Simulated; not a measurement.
# Pd6Zn2, r2SCAN with spin-orbit coupling: a self-consistent calculation at fixed positions

Program: an electronic-structure code (development build), plane waves with its own PAW datasets. The cell is a known structure type with other elements put in, at an estimated volume. It was generated, and needn't be a real material.

## Input

Lengths are in Å, energies in eV and positions fractional. Keys for the starting density, mixing and convergence are left out.

```yaml
crystal:
  lattice:
    - [3.830853, 0.0, 0.0]
    - [0.0, 7.661706, 0.0]
    - [0.0, 0.0, 3.830853]
  atoms:
    - { symbol: Pd, position: [0.0, 0.25, 0.5], spin: 1, spin_axis: [0.0, 0.0, 1.0] }
    - { symbol: Pd, position: [0.0, 0.75, 0.5], spin: 1, spin_axis: [0.0, 0.0, 1.0] }
    - { symbol: Pd, position: [0.5, 0.0, 0.5], spin: 1, spin_axis: [0.0, 0.0, 1.0] }
    - { symbol: Pd, position: [0.5, 0.5, 0.5], spin: 1, spin_axis: [0.0, 0.0, 1.0] }
    - { symbol: Pd, position: [0.5, 0.25, 0.0], spin: 1, spin_axis: [0.0, 0.0, 1.0] }
    - { symbol: Pd, position: [0.5, 0.75, 0.0], spin: 1, spin_axis: [0.0, 0.0, 1.0] }
    - { symbol: Zn, position: [0.0, 0.0, 0.0] }
    - { symbol: Zn, position: [0.0, 0.5, 0.0] }
kpoints:
  mp_grid: { grid: [5, 3, 5], shift: [0.5, 0.0, 0.5] }
magnetization:
  noncollinear: true
  spin_orbit: true
scf:
  occupations: { method: fermi_dirac, width: 0.1051 }
hamiltonian:
  pseudopotentials: { kind: paw_fr }
  xc: r2scan
basis:
  ecutwfc: 500
```

## Result

- Free energy: -48520.2921 eV per cell, -6065.0365 eV per atom (its zero depends on the PAW datasets)
- Energy extrapolated to zero smearing: -48520.1565 eV per cell
- Valence electrons: 132
- k-points at the start of the run: 18
- Spin: spinor wavefunctions, with every site's spin moment under 0.01 μB

Electrons near each atom are the smooth valence density's integral over a sphere (radii in Å: Pd 1.40, Zn 1.40). The spheres may overlap, only waves up to 11 Å⁻¹ are summed, and the values aren't ionic charges.

| Atom | Electrons |
|---|---|
| Pd 1 | 17.50 |
| Pd 2 | 17.50 |
| Pd 3 | 17.50 |
| Pd 4 | 17.50 |
| Pd 5 | 17.50 |
| Pd 6 | 17.50 |
| Zn 7 | 11.40 |
| Zn 8 | 11.40 |

Long-wave Fourier components of the smooth valence density, as its integral over the cell times exp(-iG·r), in electrons:

| h k l | d, Å | Re | Im |
|---|---|---|---|
| 0 0 1 | 3.831 | -8.38 | 0.00 |
| 0 2 0 | 3.831 | -8.38 | 0.00 |
| 1 0 0 | 3.831 | -8.38 | 0.00 |
| 0 2 1 | 2.709 | -5.49 | 0.00 |
| 0 2 -1 | 2.709 | -5.49 | 0.00 |
| 1 0 1 | 2.709 | -5.49 | 0.00 |
| 1 0 -1 | 2.709 | -5.49 | 0.00 |
| 1 2 0 | 2.709 | -5.49 | 0.00 |
| 1 -2 0 | 2.709 | -5.49 | 0.00 |
| 1 2 1 | 2.212 | 64.9 | 0.00 |
| 1 2 -1 | 2.212 | 64.9 | 0.00 |
| 1 -2 1 | 2.212 | 64.9 | 0.00 |
| 1 -2 -1 | 2.212 | 64.9 | 0.00 |
| 0 0 2 | 1.915 | 53.9 | 0.00 |

This state isn't known to be the ground state.
